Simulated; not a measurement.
# GeRbI3, PBE: a self-consistent calculation at fixed positions

Program: an electronic-structure code (development build), plane waves with its own PAW datasets. The cell is strained, with displaced atoms. It was generated, and needn't be a real material.

## Input

Lengths are in Å, energies in eV and positions fractional. Keys for the starting density, mixing and convergence are left out.

```yaml
crystal:
  lattice:
    - [5.913655, -0.07224, -0.049173]
    - [-0.07224, 5.968941, 0.08982]
    - [-0.049173, 0.08982, 5.904212]
  atoms:
    - { symbol: Ge, position: [0.001897, 0.008639, 0.029081] }
    - { symbol: Rb, position: [0.518754, 0.481974, 0.501465] }
    - { symbol: I, position: [0.536427, 0.027588, 0.97981] }
    - { symbol: I, position: [0.984618, 0.436664, 0.925392] }
    - { symbol: I, position: [0.045474, 0.97733, 0.472791] }
kpoints:
  mp_grid: { grid: [3, 3, 3], shift: [0.5, 0.0, 0.0] }
magnetization:
  spin_polarized: false
scf:
  occupations: { method: fermi_dirac, width: 0.0583 }
  lower_state_search: "off"
hamiltonian:
  pseudopotentials: { kind: paw }
  xc: pbe
basis:
  ecutwfc: 420
```

## Result

- Free energy: -30104.6740 eV per cell, -6020.9348 eV per atom (its zero depends on the PAW datasets)
- Energy extrapolated to zero smearing: -30104.6740 eV per cell
- Valence electrons: 74
- k-points at the start of the run: 14
- Spin: not polarised

Electrons near each atom are the smooth valence density's integral over a sphere (radii in Å: Ge 1.40, Rb 1.40, I 1.40). The spheres may overlap, only waves up to 11 Å⁻¹ are summed, and the values aren't ionic charges.

| Atom | Electrons |
|---|---|
| Ge 1 | 12.69 |
| Rb 2 | 7.42 |
| I 3 | 15.12 |
| I 4 | 15.14 |
| I 5 | 15.13 |

Long-wave Fourier components of the smooth valence density, as the integral over the cell of the density times exp(-iG·r), in electrons:

| h k l | d, Å | Re | Im |
|---|---|---|---|
| 0 1 0 | 5.966 | 20.9 | -7.59 |
| 1 0 0 | 5.912 | 19.8 | 1.27 |
| 0 0 1 | 5.902 | 18.4 | 3.83 |
| 0 1 1 | 4.260 | 8.97 | -16.4 |
| 1 -1 0 | 4.250 | 3.34 | -1.67 |
| 1 0 -1 | 4.211 | 5.16 | 6.73 |
| 1 1 0 | 4.150 | 6.47 | -3.59 |
| 1 0 1 | 4.143 | 1.98 | 6.64 |
| 0 1 -1 | 4.134 | 3.39 | -0.32 |
| 1 -1 -1 | 3.504 | -23.6 | 19.8 |
| 1 1 1 | 3.410 | -23.2 | -8.88 |
| 1 -1 1 | 3.396 | -27.6 | -0.10 |
| 1 1 -1 | 3.380 | -25.9 | 9.94 |
| 0 2 0 | 2.983 | 39.7 | 6.61 |

This state isn't known to be the ground state.
